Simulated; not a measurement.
# CH2F, a composed functional: a self-consistent calculation at fixed positions

Program: an electronic-structure code (development build), plane waves with its own PAW datasets. The system is an isolated atom, molecule or cluster in a periodic box.

## Input

Lengths are in Å, energies in eV and positions fractional. Keys for the starting density, mixing and convergence are left out.

```yaml
crystal:
  lattice:
    - [9.091869, 0.0, 0.0]
    - [0.0, 9.745905, 0.0]
    - [0.0, 0.0, 9.967284]
  atoms:
    - { symbol: C, position: [0.456012322, 0.519245637, 0.485362642], spin: 1.0 }
    - { symbol: H, position: [0.495164034, 0.583072837, 0.4152019], spin: 0.0 }
    - { symbol: F, position: [0.552587033, 0.505329123, 0.5847981], spin: 0.0 }
    - { symbol: H, position: [0.447412967, 0.416927163, 0.444654612], spin: 0.0 }
kpoints:
  mp_grid: { grid: [1, 1, 1], shift: [0.0, 0.0, 0.0] }
magnetization:
  spin_polarized: true
scf:
  occupations: { method: gaussian, width: 0.0128 }
hamiltonian:
  pseudopotentials: { kind: paw }
  xc: { exchange: r2scan, correlation: pbe }
basis:
  ecutwfc: 500
```

## Result

- Free energy: -1090.9240 eV per cell, -272.7310 eV per atom (its zero depends on the PAW datasets)
- Energy extrapolated to zero smearing: -1090.9240 eV per cell
- Valence electrons: 13
- k-points at the start of the run: 1
- Spin: collinear
- Total spin moment of the cell: about 1.0 μB

Electrons near each atom are the smooth valence density's integral over a sphere (radii in Å: C 1.06, H 0.66, F 0.96). The spheres may overlap, only waves up to 11 Å⁻¹ are summed, and the values aren't ionic charges. The spin moments are the program's own, from other spheres that don't overlap.

| Atom | Electrons | Spin moment, μB |
|---|---|---|
| C 1 | 4.74 | 0.14 |
| H 2 | 1.01 | 0.01 |
| F 3 | 6.90 | 0.09 |
| H 4 | 0.91 | 0.00 |

Long-wave Fourier components of the smooth valence density, as its integral over the cell times exp(-iG·r), in electrons:

| h k l | d, Å | Re | Im |
|---|---|---|---|
| 0 0 1 | 9.967 | -11.4 | 2.44 |
| 0 1 0 | 9.746 | -12.3 | 0.69 |
| 1 0 0 | 9.092 | -11.8 | 0.87 |
| 0 1 1 | 6.968 | 10.7 | -3.07 |
| 0 1 -1 | 6.968 | 10.7 | 1.88 |
| 1 0 1 | 6.717 | 9.04 | -2.81 |
| 1 0 -1 | 6.717 | 11.7 | 1.62 |
| 1 1 0 | 6.648 | 11.1 | -1.57 |
| 1 -1 0 | 6.648 | 11.2 | -0.28 |
| 1 1 1 | 5.531 | -8.45 | 3.45 |
| 1 1 -1 | 5.531 | -11.0 | -1.03 |
| 1 -1 1 | 5.531 | -8.55 | 2.36 |
| 1 -1 -1 | 5.531 | -11.1 | -2.17 |
| 0 0 2 | 4.984 | 7.30 | -3.80 |

This state isn't known to be the ground state.
